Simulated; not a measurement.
# Y2Mn2O6, r2SCAN: a self-consistent calculation at fixed positions

Program: an electronic-structure code (development build), plane waves with its own PAW datasets. The cell is strained, with displaced atoms. It was generated, and needn't be a real material.

## Input

Lengths are in Å, energies in eV and positions fractional. Keys for the starting density, mixing and convergence are left out.

```yaml
crystal:
  lattice:
    - [1.774321, 3.123024, 0.018624]
    - [-3.55577, 0.00411, -0.014081]
    - [0.044039, 0.041832, 11.168845]
  atoms:
    - { symbol: "Y", position: [0.024619, 0.992946, 0.00494] }
    - { symbol: "Y", position: [0.982897, 0.976574, 0.506017] }
    - { symbol: Mn, position: [0.658608, 0.348342, 0.250335] }
    - { symbol: Mn, position: [0.320746, 0.662725, 0.754667] }
    - { symbol: O, position: [0.989752, 0.990258, 0.243896] }
    - { symbol: O, position: [0.988115, 0.017235, 0.748148] }
    - { symbol: O, position: [0.668615, 0.335776, 0.087154] }
    - { symbol: O, position: [0.31673, 0.647162, 0.587621] }
    - { symbol: O, position: [0.650812, 0.333466, 0.422613] }
    - { symbol: O, position: [0.330443, 0.669187, 0.913191] }
kpoints:
  mp_grid: { grid: [6, 6, 2], shift: [0.0, 0.5, 0.5] }
magnetization:
  spin_polarized: false
scf:
  occupations: { method: fermi_dirac, width: 0.0425 }
  lower_state_search: "off"
hamiltonian:
  pseudopotentials: { kind: paw }
  xc: r2scan
basis:
  ecutwfc: 500
```

## Result

- Free energy: -18946.7832 eV per cell, -1894.6783 eV per atom (its zero depends on the PAW datasets)
- Energy extrapolated to zero smearing: -18946.7389 eV per cell
- Valence electrons: 88
- k-points at the start of the run: 36
- Spin: not polarised

Electrons near each atom are the smooth valence density's integral over a sphere (radii in Å: Y 1.40, Mn 1.40, O 0.95). The spheres may overlap, only waves up to 11 Å⁻¹ are summed, and the values aren't ionic charges.

| Atom | Electrons |
|---|---|
| Y 1 | 9.02 |
| Y 2 | 9.04 |
| Mn 3 | 15.04 |
| Mn 4 | 15.28 |
| O 5 | 5.62 |
| O 6 | 5.63 |
| O 7 | 5.85 |
| O 8 | 5.83 |
| O 9 | 5.80 |
| O 10 | 5.84 |

Long-wave Fourier components of the smooth valence density, as its integral over the cell times exp(-iG·r), in electrons:

| h k l | d, Å | Re | Im |
|---|---|---|---|
| 0 0 1 | 11.168 | 0.35 | 0.39 |
| 0 0 2 | 5.584 | -9.63 | -1.32 |
| 0 0 3 | 3.723 | -2.18 | 0.14 |
| 1 0 0 | 3.125 | 0.69 | -0.74 |
| 0 1 0 | 3.094 | -1.35 | 0.96 |
| 1 -1 0 | 3.087 | 1.34 | -1.68 |
| 1 0 1 | 3.015 | 26.2 | 0.13 |
| 1 0 -1 | 3.004 | -25.8 | -2.89 |
| 1 -1 1 | 2.984 | -27.7 | -2.57 |
| 0 1 -1 | 2.984 | 24.8 | -0.14 |
| 0 1 1 | 2.979 | -23.7 | 0.54 |
| 1 -1 -1 | 2.968 | 26.4 | 1.82 |
| 0 0 4 | 2.792 | 28.5 | -1.15 |
| 1 0 2 | 2.736 | 7.04 | -1.83 |

This state isn't known to be the ground state.
